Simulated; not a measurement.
# Sr4N8H16Mo, r2SCAN: a self-consistent calculation at fixed positions

Program: an electronic-structure code (development build), plane waves with its own PAW datasets. The cell is a crystal's, with a point defect. It was generated, and needn't be a real material.

## Input

Lengths are in Å, energies in eV and positions fractional. Keys for the starting density, mixing and convergence are left out.

```yaml
crystal:
  lattice:
    - [-2.686461, 8.514779, 5.533629]
    - [5.395932, 0.017408, -0.014596]
    - [2.721277, 2.861726, -5.551407]
  atoms:
    - { symbol: Sr, position: [0.007989, 0.001188, 0.997892] }
    - { symbol: Sr, position: [0.493766, 0.989972, 0.504126] }
    - { symbol: Sr, position: [0.391863, 0.264726, 0.880281] }
    - { symbol: Sr, position: [0.89238, 0.262829, 0.389101] }
    - { symbol: "N", position: [0.12718, 0.26233, 0.648981] }
    - { symbol: "N", position: [0.617266, 0.253781, 0.138025] }
    - { symbol: "N", position: [0.496811, 0.493228, 0.505271] }
    - { symbol: "N", position: [0.993088, 0.499229, 0.010124] }
    - { symbol: "N", position: [0.242943, 0.006039, 0.22691] }
    - { symbol: "N", position: [0.761616, 0.015188, 0.743162] }
    - { symbol: "N", position: [0.389469, 0.793162, 0.855082] }
    - { symbol: "N", position: [0.873252, 0.765514, 0.339364] }
    - { symbol: H, position: [0.415117, 0.693559, 0.015575] }
    - { symbol: H, position: [0.919617, 0.71289, 0.533676] }
    - { symbol: H, position: [0.220945, 0.785538, 0.34036] }
    - { symbol: H, position: [0.71954, 0.801269, 0.820833] }
    - { symbol: H, position: [0.27705, 0.696791, 0.882184] }
    - { symbol: H, position: [0.768865, 0.705724, 0.390821] }
    - { symbol: H, position: [0.22182, 0.117526, 0.342632] }
    - { symbol: H, position: [0.72217, 0.078109, 0.864655] }
    - { symbol: H, position: [0.45447, 0.572796, 0.336131] }
    - { symbol: H, position: [0.953085, 0.5416, 0.875225] }
    - { symbol: H, position: [0.152287, 0.14408, 0.562645] }
    - { symbol: H, position: [0.662636, 0.159194, 0.038394] }
    - { symbol: H, position: [0.097183, 0.532036, 0.013772] }
    - { symbol: H, position: [0.60364, 0.551558, 0.514067] }
    - { symbol: H, position: [0.149972, 0.452387, 0.528053] }
    - { symbol: H, position: [0.654027, 0.469895, 0.024793] }
    - { symbol: Mo, position: [0.621761, 0.718751, 0.141165] }
kpoints:
  mp_grid: { grid: [2, 4, 3], shift: [0.5, 0.0, 0.0] }
magnetization:
  spin_polarized: false
scf:
  occupations: { method: fermi_dirac }
  lower_state_search: "off"
hamiltonian:
  pseudopotentials: { kind: paw }
  xc: r2scan
basis:
  ecutwfc: 500
```

## Result

- Free energy: -22528.0942 eV per cell, -776.8308 eV per atom (its zero depends on the PAW datasets)
- Energy extrapolated to zero smearing: -22528.0331 eV per cell
- Valence electrons: 110
- k-points at the start of the run: 12
- Spin: not polarised

Electrons near each atom are the smooth valence density's integral over a sphere (radii in Å: Sr 1.40, N 1.02, H 0.66, Mo 1.40). The spheres may overlap, only waves up to 11 Å⁻¹ are summed, and the values aren't ionic charges.

| Atom | Electrons |
|---|---|
| Sr 1 | 8.04 |
| Sr 2 | 8.03 |
| Sr 3 | 8.03 |
| Sr 4 | 8.01 |
| N 5 | 5.12 |
| N 6 | 4.96 |
| N 7 | 5.12 |
| N 8 | 5.36 |
| N 9 | 4.92 |
| N 10 | 5.00 |
| N 11 | 5.12 |
| N 12 | 4.91 |
| H 13 | 0.99 |
| H 14 | 0.66 |
| H 15 | 0.81 |
| H 16 | 0.89 |
| H 17 | 0.73 |
| H 18 | 0.81 |
| H 19 | 0.67 |
| H 20 | 0.75 |
| H 21 | 0.84 |
| H 22 | 1.23 |
| H 23 | 0.81 |
| H 24 | 0.72 |
| H 25 | 0.90 |
| H 26 | 0.86 |
| H 27 | 0.96 |
| H 28 | 0.85 |
| Mo 29 | 12.47 |

Long-wave Fourier components of the smooth valence density, as its integral over the cell times exp(-iG·r), in electrons:

| h k l | d, Å | Re | Im |
|---|---|---|---|
| 1 0 0 | 10.107 | -9.42 | 8.67 |
| 0 0 1 | 6.204 | 8.70 | -8.69 |
| 1 0 -1 | 5.540 | -11.1 | 0.38 |
| 1 0 1 | 5.067 | 12.5 | -1.42 |
| 2 0 0 | 5.054 | 16.1 | 0.77 |
| 1 -1 -1 | 4.861 | 14.2 | -1.85 |
| 0 1 0 | 4.841 | 9.29 | -1.27 |
| 0 1 1 | 4.779 | 8.85 | 9.07 |
| 1 -1 0 | 4.747 | 9.22 | 6.11 |
| 2 0 -1 | 4.125 | 9.16 | -7.22 |
| 2 -1 -1 | 4.068 | -6.90 | -8.11 |
| 1 1 0 | 4.064 | -6.06 | -9.75 |
| 1 1 1 | 3.927 | -9.24 | 0.47 |
| 2 -1 0 | 3.902 | -9.64 | 3.56 |

This state isn't known to be the ground state.
